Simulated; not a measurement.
# P6Ag6Ca6, r2SCAN: a self-consistent calculation at fixed positions

Program: an electronic-structure code (development build), plane waves with its own PAW datasets. The cell is disordered. It was generated, and needn't be a real material.

## Input

Lengths are in Å, energies in eV and positions fractional. Keys for the starting density, mixing and convergence are left out.

```yaml
crystal:
  lattice:
    - [7.840938, 0.248097, -0.504872]
    - [-0.43018, 7.389453, -0.068198]
    - [0.30723, -0.836257, 6.967929]
  atoms:
    - { symbol: P, position: [0.39914, 0.407483, 0.009625] }
    - { symbol: P, position: [0.809918, 0.723465, 0.860856] }
    - { symbol: P, position: [0.677873, 0.886018, 0.124961] }
    - { symbol: P, position: [0.08323, 0.94007, 0.347763] }
    - { symbol: Ag, position: [0.254847, 0.715459, 0.113931] }
    - { symbol: Ag, position: [0.857582, 0.471911, 0.573069] }
    - { symbol: Ag, position: [0.883558, 0.142315, 0.920642] }
    - { symbol: Ag, position: [0.43792, 0.994998, 0.358031] }
    - { symbol: Ag, position: [0.212957, 0.134089, 0.095087] }
    - { symbol: Ag, position: [0.472085, 0.696765, 0.793761] }
    - { symbol: Ca, position: [0.503792, 0.485497, 0.395722] }
    - { symbol: Ca, position: [0.513616, 0.098266, 0.783425] }
    - { symbol: Ca, position: [0.124215, 0.853216, 0.749634] }
    - { symbol: Ca, position: [0.770485, 0.857383, 0.506886] }
    - { symbol: Ca, position: [0.907704, 0.519316, 0.155149] }
    - { symbol: Ca, position: [0.170638, 0.250161, 0.609507] }
    - { symbol: P, position: [0.167375, 0.593308, 0.431232] }
    - { symbol: P, position: [0.665716, 0.439454, 0.86319] }
kpoints:
  mp_grid: { grid: [3, 3, 3], shift: [0.0, 0.0, 0.0] }
magnetization:
  spin_polarized: false
scf:
  occupations: { method: fermi_dirac }
  lower_state_search: "off"
hamiltonian:
  pseudopotentials: { kind: paw }
  xc: r2scan
basis:
  ecutwfc: 500
```

## Result

- Free energy: -61111.3876 eV per cell, -3395.0771 eV per atom (its zero depends on the PAW datasets)
- Energy extrapolated to zero smearing: -61111.2479 eV per cell
- Valence electrons: 204
- k-points at the start of the run: 14
- Spin: not polarised

Electrons near each atom are the smooth valence density's integral over a sphere (radii in Å: P 1.39, Ag 1.40, Ca 1.40). The spheres may overlap, only waves up to 11 Å⁻¹ are summed, and the values aren't ionic charges.

| Atom | Electrons |
|---|---|
| P 1 | 4.53 |
| P 2 | 4.68 |
| P 3 | 4.38 |
| P 4 | 4.41 |
| Ag 5 | 18.13 |
| Ag 6 | 18.15 |
| Ag 7 | 18.05 |
| Ag 8 | 18.10 |
| Ag 9 | 18.07 |
| Ag 10 | 18.15 |
| Ca 11 | 8.45 |
| Ca 12 | 8.53 |
| Ca 13 | 8.56 |
| Ca 14 | 8.56 |
| Ca 15 | 8.51 |
| Ca 16 | 8.44 |
| P 17 | 4.46 |
| P 18 | 4.69 |

Long-wave Fourier components of the smooth valence density, as the integral over the cell of the density times exp(-iG·r), in electrons:

| h k l | d, Å | Re | Im |
|---|---|---|---|
| 1 0 0 | 7.856 | -4.66 | -15.4 |
| 0 1 0 | 7.336 | 9.48 | 11.7 |
| 0 0 1 | 6.962 | 11.8 | 6.45 |
| 1 -1 0 | 5.441 | -12.8 | -0.62 |
| 0 1 -1 | 5.417 | 12.1 | 3.52 |
| 1 1 0 | 5.285 | -0.53 | -36.9 |
| 1 0 -1 | 5.283 | 31.7 | -18.2 |
| 1 0 1 | 5.141 | -19.6 | -13.9 |
| 0 1 1 | 4.748 | 14.6 | -11.8 |
| 1 -1 1 | 4.460 | -9.48 | 26.4 |
| 1 1 -1 | 4.459 | 24.3 | -16.3 |
| 1 -1 -1 | 4.133 | 20.4 | 8.42 |
| 1 1 1 | 3.998 | 37.2 | 13.1 |
| 2 0 0 | 3.928 | -3.42 | 28.2 |

This state isn't known to be the ground state.
